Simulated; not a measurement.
# Ge4Cs4O4, r2SCAN: a self-consistent calculation at fixed positions

Program: an electronic-structure code (development build), plane waves with its own PAW datasets. The cell is a known structure type with other elements put in, at an estimated volume. It was generated, and needn't be a real material.

## Input

Lengths are in Å, energies in eV and positions fractional. Keys for the starting density, mixing and convergence are left out.

```yaml
crystal:
  lattice:
    - [0.0, 0.0, 6.073866]
    - [5.045148, -5.045148, 3.036933]
    - [5.045148, 5.045148, -3.036933]
  atoms:
    - { symbol: Ge, position: [0.397, 0.206, 0.5] }
    - { symbol: Ge, position: [0.397, 0.5, 0.794] }
    - { symbol: Ge, position: [0.103, 0.794, 0.5] }
    - { symbol: Ge, position: [0.103, 0.5, 0.206] }
    - { symbol: Cs, position: [0.749, 0.188, 0.186] }
    - { symbol: Cs, position: [0.063, 0.186, 0.812] }
    - { symbol: Cs, position: [0.751, 0.812, 0.814] }
    - { symbol: Cs, position: [0.437, 0.814, 0.188] }
    - { symbol: O, position: [0.248, 0.193, 0.189] }
    - { symbol: O, position: [0.559, 0.189, 0.807] }
    - { symbol: O, position: [0.252, 0.807, 0.811] }
    - { symbol: O, position: [0.941, 0.811, 0.193] }
kpoints:
  mp_grid: { grid: [4, 3, 3], shift: [0.0, 0.0, 0.0] }
magnetization:
  spin_polarized: false
scf:
  occupations: { method: fermi_dirac }
  lower_state_search: "off"
hamiltonian:
  pseudopotentials: { kind: paw }
  xc: r2scan
basis:
  ecutwfc: 500
```

## Result

- Free energy: -42224.9992 eV per cell, -3518.7499 eV per atom (its zero depends on the PAW datasets)
- Energy extrapolated to zero smearing: -42224.9043 eV per cell
- Valence electrons: 116
- k-points at the start of the run: 19
- Spin: not polarised

Electrons near each atom are the smooth valence density's integral over a sphere (radii in Å: Ge 1.40, Cs 1.40, O 0.95). The spheres may overlap, only waves up to 11 Å⁻¹ are summed, and the values aren't ionic charges.

| Atom | Electrons |
|---|---|
| Ge 1 | 12.57 |
| Ge 2 | 12.57 |
| Ge 3 | 12.57 |
| Ge 4 | 12.57 |
| Cs 5 | 6.76 |
| Cs 6 | 6.76 |
| Cs 7 | 6.76 |
| Cs 8 | 6.76 |
| O 9 | 5.59 |
| O 10 | 5.59 |
| O 11 | 5.59 |
| O 12 | 5.59 |

Long-wave Fourier components of the smooth valence density, as its integral over the cell times exp(-iG·r), in electrons:

| h k l | d, Å | Re | Im |
|---|---|---|---|
| 0 0 1 | 7.135 | 0.96 | 0.00 |
| 0 1 0 | 7.135 | 0.96 | 0.00 |
| 1 0 0 | 5.204 | 0.00 | -28.8 |
| 1 0 -1 | 5.204 | 0.00 | 28.8 |
| 1 1 0 | 5.204 | 0.00 | 28.8 |
| 1 1 -1 | 5.204 | 0.00 | -28.8 |
| 0 1 1 | 5.045 | -6.52 | 0.00 |
| 0 1 -1 | 5.045 | -6.52 | 0.00 |
| 1 1 1 | 3.622 | 0.00 | 8.77 |
| 1 2 0 | 3.622 | 0.00 | 9.14 |
| 1 2 -1 | 3.622 | 0.00 | -8.77 |
| 1 -1 -1 | 3.622 | 0.00 | 9.14 |
| 1 0 1 | 3.622 | 0.00 | -9.14 |
| 1 0 -2 | 3.622 | 0.00 | 8.77 |

This state isn't known to be the ground state.
